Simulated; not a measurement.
# Ge4N4O2, PBE: a self-consistent calculation at fixed positions

Program: an electronic-structure code (development build), plane waves with its own PAW datasets. The cell is a slab in vacuum. It was generated, and needn't be a real material.

## Input

Lengths are in Å, energies in eV and positions fractional. Keys for the starting density, mixing and convergence are left out.

```yaml
crystal:
  lattice:
    - [5.442056, 0.0, 0.0]
    - [2.456014, 4.871566, 0.0]
    - [0.0, 0.0, 21.08575415]
  atoms:
    - { symbol: Ge, position: [0.315121, 0.051555, 0.4100599] }
    - { symbol: Ge, position: [0.67159, 0.005395, 0.54078907] }
    - { symbol: Ge, position: [0.985583, 0.706744, 0.40879611] }
    - { symbol: Ge, position: [0.038848, 0.340729, 0.54178481] }
    - { symbol: "N", position: [0.312307, 0.083545, 0.59120389] }
    - { symbol: "N", position: [0.638352, 0.947498, 0.45557169] }
    - { symbol: "N", position: [0.960772, 0.63627, 0.57661958] }
    - { symbol: "N", position: [0.991285, 0.394669, 0.45693369] }
    - { symbol: O, position: [0.256946, 0.72767, 0.45075721] }
    - { symbol: O, position: [0.720817, 0.308843, 0.57955125] }
kpoints:
  mp_grid: { grid: [4, 4, 1], shift: [0.0, 0.5, 0.0] }
magnetization:
  spin_polarized: false
scf:
  occupations: { method: fermi_dirac }
hamiltonian:
  pseudopotentials: { kind: paw }
  xc: pbe
basis:
  ecutwfc: 420
```

## Result

- Free energy: -19839.6773 eV per cell, -1983.9677 eV per atom (its zero depends on the PAW datasets)
- Energy extrapolated to zero smearing: -19839.4910 eV per cell
- Valence electrons: 88
- k-points at the start of the run: 8
- Spin: not polarised

Electrons near each atom are the smooth valence density's integral over a sphere (radii in Å: Ge 1.40, N 1.02, O 0.95). The spheres may overlap, only waves up to 11 Å⁻¹ are summed, and the values aren't ionic charges.

| Atom | Electrons |
|---|---|
| Ge 1 | 13.07 |
| Ge 2 | 13.34 |
| Ge 3 | 13.55 |
| Ge 4 | 14.61 |
| N 5 | 4.54 |
| N 6 | 4.94 |
| N 7 | 4.81 |
| N 8 | 4.85 |
| O 9 | 5.59 |
| O 10 | 5.51 |

Long-wave Fourier components of the smooth valence density, as the integral over the cell of the density times exp(-iG·r), in electrons:

| h k l | d, Å | Re | Im |
|---|---|---|---|
| 0 0 1 | 21.086 | -79.1 | -4.35 |
| 0 0 2 | 10.543 | 55.5 | 6.10 |
| 0 0 3 | 7.029 | -24.7 | -4.00 |
| 0 0 4 | 5.271 | -4.36 | -1.43 |
| 0 1 0 | 4.872 | 12.0 | -2.46 |
| 1 0 0 | 4.859 | 15.6 | -1.68 |
| 0 1 1 | 4.747 | -0.47 | -0.18 |
| 0 1 -1 | 4.747 | -20.5 | 6.05 |
| 1 0 1 | 4.735 | -22.5 | -1.62 |
| 1 0 -1 | 4.735 | -5.52 | 2.45 |
| 1 1 0 | 4.640 | -28.3 | 3.32 |
| 1 1 1 | 4.531 | 26.9 | -0.82 |
| 1 1 -1 | 4.531 | 24.1 | -5.37 |
| 0 1 2 | 4.422 | -10.9 | 0.92 |

This state isn't known to be the ground state.
